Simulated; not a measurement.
# O3CrNd, a composed functional: a self-consistent calculation at fixed positions

Program: an electronic-structure code (development build), plane waves with its own PAW datasets. The cell is a known structure type with other elements put in, at an estimated volume. It was generated, and needn't be a real material.

## Input

Lengths are in Å, energies in eV and positions fractional. Keys for the starting density, mixing and convergence are left out.

```yaml
crystal:
  lattice:
    - [3.88119, 0.0, 0.0]
    - [0.0, 3.88119, 0.0]
    - [0.0, 0.0, 3.88119]
  atoms:
    - { symbol: O, position: [0.5, 0.5, 0.0] }
    - { symbol: O, position: [0.0, 0.5, 0.5] }
    - { symbol: O, position: [0.5, 0.0, 0.5] }
    - { symbol: Cr, position: [0.5, 0.5, 0.5], spin: 3.0 }
    - { symbol: Nd, position: [0.0, 0.0, 0.0], spin: 3.0 }
kpoints:
  mp_grid: { grid: [5, 5, 5], shift: [0, 0, 0] }
magnetization:
  spin_polarized: true
scf:
  occupations: { method: gaussian, width: 0.0875 }
hamiltonian:
  pseudopotentials: { kind: paw }
  xc:
    exchange: pbe
    correlation: pbe
    exx: { coeff: 0.171, omega: 0.317 }
basis:
  ecutwfc: 420
```

## Result

- Free energy: -12418.0279 eV per cell, -2483.6056 eV per atom (its zero depends on the PAW datasets)
- Energy extrapolated to zero smearing: -12418.0279 eV per cell
- Valence electrons: 46
- k-points at the start of the run: 10
- Spin: collinear
- Total spin moment of the cell: about 6.0 μB

Electrons near each atom are the smooth valence density's integral over a sphere (radii in Å: O 0.95, Cr 1.40, Nd 1.40). The spheres may overlap, only waves up to 11 Å⁻¹ are summed, and the values aren't ionic charges. The spin moments are the program's own, from other spheres that don't overlap.

| Atom | Electrons | Spin moment, μB |
|---|---|---|
| O 1 | 5.76 | 0.01 |
| O 2 | 5.76 | 0.01 |
| O 3 | 5.76 | 0.01 |
| Cr 4 | 14.51 | 2.33 |
| Nd 5 | 11.26 | 3.02 |

Long-wave Fourier components of the smooth valence density, as the integral over the cell of the density times exp(-iG·r), in electrons:

| h k l | d, Å | Re | Im |
|---|---|---|---|
| 0 0 1 | 3.881 | -7.37 | 0.00 |
| 0 1 0 | 3.881 | -7.37 | 0.00 |
| 1 0 0 | 3.881 | -7.37 | 0.00 |
| 0 1 1 | 2.744 | 10.2 | 0.00 |
| 0 1 -1 | 2.744 | 10.2 | 0.00 |
| 1 0 1 | 2.744 | 10.2 | 0.00 |
| 1 0 -1 | 2.744 | 10.2 | 0.00 |
| 1 1 0 | 2.744 | 10.2 | 0.00 |
| 1 -1 0 | 2.744 | 10.2 | 0.00 |
| 1 1 1 | 2.241 | 7.24 | 0.00 |
| 1 1 -1 | 2.241 | 7.24 | 0.00 |
| 1 -1 1 | 2.241 | 7.24 | 0.00 |
| 1 -1 -1 | 2.241 | 7.25 | 0.00 |
| 0 0 2 | 1.941 | 18.0 | 0.00 |

This state isn't known to be the ground state. A hybrid can settle in a wrong state on a partly filled d or f shell, so these values are doubtful.
